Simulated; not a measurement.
# SmS, PBE +U with spin-orbit coupling: a self-consistent calculation at fixed positions

Program: an electronic-structure code (development build), plane waves with its own PAW datasets. The cell is strained, with displaced atoms. It was generated, and needn't be a real material.

## Input

Lengths are in Å, energies in eV and positions fractional. Keys for the starting density, mixing and convergence are left out.

```yaml
crystal:
  lattice:
    - [-0.001042, 2.840974, 2.84933]
    - [2.845931, -0.00264, 2.850928]
    - [2.847164, 2.843805, -0.003873]
  atoms:
    - { symbol: Sm, position: [0.453988, 0.507406, 0.554398], spin: 5, spin_axis: [-0.00026, 0.70607, 0.70814] }
    - { symbol: S, position: [0.909003, 0.035386, 0.985341] }
kpoints:
  mp_grid: { grid: [6, 6, 6], shift: [0.5, 0.0, 0.0] }
magnetization:
  noncollinear: true
  spin_orbit: true
scf:
  occupations: { method: fermi_dirac, width: 0.0192 }
hamiltonian:
  pseudopotentials: { kind: paw_fr }
  xc: pbe
  hubbard:
    projectors: all-electron-ortho-atomic
    sites: [{ species: Sm, l: f, u_eff: 5.7 }]
basis:
  ecutwfc: 420
```

## Result

- Free energy: -9158.3025 eV per cell, -4579.1513 eV per atom (its zero depends on the PAW datasets)
- Energy extrapolated to zero smearing: -9158.3024 eV per cell
- Valence electrons: 22
- k-points at the start of the run: 216
- Spin: spinor wavefunctions
- Total spin moment of the cell: about (4.0, 2.4, 3.7) μB

Electrons near each atom are the smooth valence density's integral over a sphere (radii in Å: Sm 1.40, S 1.32). The spheres may overlap, only waves up to 11 Å⁻¹ are summed, and the values aren't ionic charges. The spin moments are the program's own, under a smooth weight round each atom that overlaps its neighbours', so an atom can show some of a neighbour's spin and they needn't add up to the total.

| Atom | Electrons | Spin moment (x, y, z), μB |
|---|---|---|
| Sm 1 | 13.96 | 3.69, 2.18, 3.38 |
| S 2 | 5.53 | -0.01, 0.00, -0.01 |

Eigenvalues of the Hubbard occupation matrices (spin and orbital together):

- Sm 1 4f: 0.00 0.00 0.00 0.00 0.00 0.00 0.00 0.01 0.97 0.98 0.98 0.98 0.99 0.99

Long-wave Fourier components of the smooth valence density, as its integral over the cell times exp(-iG·r), in electrons:

| h k l | d, Å | Re | Im |
|---|---|---|---|
| 0 0 1 | 3.291 | -5.96 | 3.53 |
| 0 1 0 | 3.289 | -6.56 | -0.25 |
| 1 0 0 | 3.287 | -6.60 | -1.04 |
| 1 1 1 | 3.285 | -6.75 | 2.31 |
| 1 1 0 | 2.852 | 10.6 | 2.89 |
| 0 1 1 | 2.847 | 10.3 | -3.51 |
| 1 0 1 | 2.844 | 10.3 | 1.11 |
| 1 0 -1 | 2.016 | 5.04 | 3.52 |
| 0 1 -1 | 2.016 | 5.87 | 1.28 |
| 1 2 1 | 2.014 | 6.09 | -0.59 |
| 1 1 2 | 2.012 | 5.49 | -1.83 |
| 1 -1 0 | 2.012 | 5.58 | 2.34 |
| 2 1 1 | 2.012 | 5.62 | 1.70 |
| 1 1 -1 | 1.720 | -3.02 | -2.10 |

This state isn't known to be the ground state. An open f shell has many self-consistent states, and a run often ends in a higher one.
